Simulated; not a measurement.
# Ir4Lu4Si4, r2SCAN: a self-consistent calculation at fixed positions

Program: an electronic-structure code (development build), plane waves with its own PAW datasets. The cell is strained, with displaced atoms. It was generated, and needn't be a real material.

## Input

Lengths are in Å, energies in eV and positions fractional. Keys for the starting density, mixing and convergence are left out.

```yaml
crystal:
  lattice:
    - [6.750611, 0.006237, -0.085776]
    - [0.003879, 4.294127, -0.012798]
    - [-0.09593, -0.023017, 7.738458]
  atoms:
    - { symbol: Ir, position: [0.341891, 0.249704, 0.437626] }
    - { symbol: Ir, position: [0.164272, 0.751027, 0.930708] }
    - { symbol: Ir, position: [0.837329, 0.257722, 0.054234] }
    - { symbol: Ir, position: [0.661996, 0.75245, 0.55994] }
    - { symbol: Lu, position: [0.992149, 0.2559, 0.683429] }
    - { symbol: Lu, position: [0.509196, 0.74568, 0.184009] }
    - { symbol: Lu, position: [0.494843, 0.25653, 0.805071] }
    - { symbol: Lu, position: [0.005034, 0.754017, 0.312052] }
    - { symbol: Si, position: [0.206237, 0.232967, 0.112441] }
    - { symbol: Si, position: [0.290237, 0.740279, 0.622096] }
    - { symbol: Si, position: [0.705505, 0.254302, 0.36754] }
    - { symbol: Si, position: [0.793103, 0.724671, 0.884686] }
kpoints:
  mp_grid: { grid: [3, 4, 3], shift: [0.0, 0.5, 0.5] }
magnetization:
  spin_polarized: false
scf:
  occupations: { method: fermi_dirac, width: 0.0744 }
  lower_state_search: "off"
hamiltonian:
  pseudopotentials: { kind: paw }
  xc: r2scan
basis:
  ecutwfc: 500
```

## Result

- Free energy: -109338.9213 eV per cell, -9111.5768 eV per atom (its zero depends on the PAW datasets)
- Energy extrapolated to zero smearing: -109338.8818 eV per cell
- Valence electrons: 184
- k-points at the start of the run: 18
- Spin: not polarised

Electrons near each atom are the smooth valence density's integral over a sphere (radii in Å: Ir 1.40, Lu 1.40, Si 1.40). The spheres may overlap, only waves up to 11 Å⁻¹ are summed, and the values aren't ionic charges.

| Atom | Electrons |
|---|---|
| Ir 1 | 15.98 |
| Ir 2 | 16.04 |
| Ir 3 | 16.07 |
| Ir 4 | 15.97 |
| Lu 5 | 22.86 |
| Lu 6 | 22.88 |
| Lu 7 | 22.89 |
| Lu 8 | 22.85 |
| Si 9 | 3.50 |
| Si 10 | 3.53 |
| Si 11 | 3.51 |
| Si 12 | 3.59 |

Long-wave Fourier components of the smooth valence density, as its integral over the cell times exp(-iG·r), in electrons:

| h k l | d, Å | Re | Im |
|---|---|---|---|
| 0 0 1 | 7.737 | -0.74 | 1.39 |
| 1 0 0 | 6.749 | -0.52 | 1.08 |
| 1 0 -1 | 5.150 | -4.04 | 0.25 |
| 1 0 1 | 5.024 | -2.74 | 0.38 |
| 0 1 0 | 4.294 | -2.27 | 0.01 |
| 0 0 2 | 3.868 | -19.8 | -0.77 |
| 0 1 -1 | 3.764 | -49.1 | 2.57 |
| 0 1 1 | 3.745 | 47.0 | -0.31 |
| 1 1 0 | 3.626 | 0.83 | -0.65 |
| 1 -1 0 | 3.620 | 0.61 | -1.08 |
| 1 0 -2 | 3.393 | -22.2 | -0.62 |
| 2 0 0 | 3.374 | 48.0 | -0.02 |
| 1 0 2 | 3.320 | 23.8 | 2.29 |
| 1 1 -1 | 3.307 | 30.3 | -2.85 |

This state isn't known to be the ground state.
